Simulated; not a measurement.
# EuHg, r2SCAN: a self-consistent calculation at fixed positions

Program: an electronic-structure code (development build), plane waves with its own PAW datasets. The cell is a known structure type with other elements put in, at an estimated volume. It was generated, and needn't be a real material.

## Input

Lengths are in Å, energies in eV and positions fractional. Keys for the starting density, mixing and convergence are left out.

```yaml
crystal:
  lattice:
    - [3.887639, 0.0, 0.0]
    - [0.0, 3.887639, 0.0]
    - [0.0, 0.0, 3.887639]
  atoms:
    - { symbol: Eu, position: [0.5, 0.5, 0.5] }
    - { symbol: Hg, position: [0.0, 0.0, 0.0] }
kpoints:
  mp_grid: { grid: [5, 5, 5], shift: [0.0, 0.0, 0.0] }
magnetization:
  spin_polarized: false
scf:
  occupations: { method: fermi_dirac }
  lower_state_search: standard
hamiltonian:
  pseudopotentials: { kind: paw }
  xc: r2scan
basis:
  ecutwfc: 500
```

## Result

- Free energy: -22601.7795 eV per cell, -11300.8898 eV per atom (its zero depends on the PAW datasets)
- Energy extrapolated to zero smearing: -22601.7025 eV per cell
- Valence electrons: 37
- k-points at the start of the run: 63 (the crystal's symmetry wasn't imposed)
- Spin: not polarised

Electrons near each atom are the smooth valence density's integral over a sphere (radii in Å: Eu 1.40, Hg 1.40). The spheres may overlap, only waves up to 11 Å⁻¹ are summed, and the values aren't ionic charges.

| Atom | Electrons |
|---|---|
| Eu 1 | 14.67 |
| Hg 2 | 18.64 |

Long-wave Fourier components of the smooth valence density, as its integral over the cell times exp(-iG·r), in electrons:

| h k l | d, Å | Re | Im |
|---|---|---|---|
| 0 0 1 | 3.888 | 3.35 | 0.00 |
| 0 1 0 | 3.888 | 3.35 | 0.00 |
| 1 0 0 | 3.888 | 3.35 | 0.00 |
| 0 1 1 | 2.749 | 20.4 | 0.00 |
| 0 1 -1 | 2.749 | 20.4 | 0.00 |
| 1 0 1 | 2.749 | 20.4 | 0.00 |
| 1 0 -1 | 2.749 | 20.4 | 0.00 |
| 1 1 0 | 2.749 | 20.4 | 0.00 |
| 1 -1 0 | 2.749 | 20.4 | 0.00 |
| 1 1 1 | 2.244 | 1.92 | 0.00 |
| 1 1 -1 | 2.244 | 1.93 | 0.00 |
| 1 -1 1 | 2.244 | 1.93 | 0.00 |
| 1 -1 -1 | 2.244 | 1.93 | 0.00 |
| 0 0 2 | 1.944 | 13.1 | 0.00 |

This state isn't known to be the ground state.
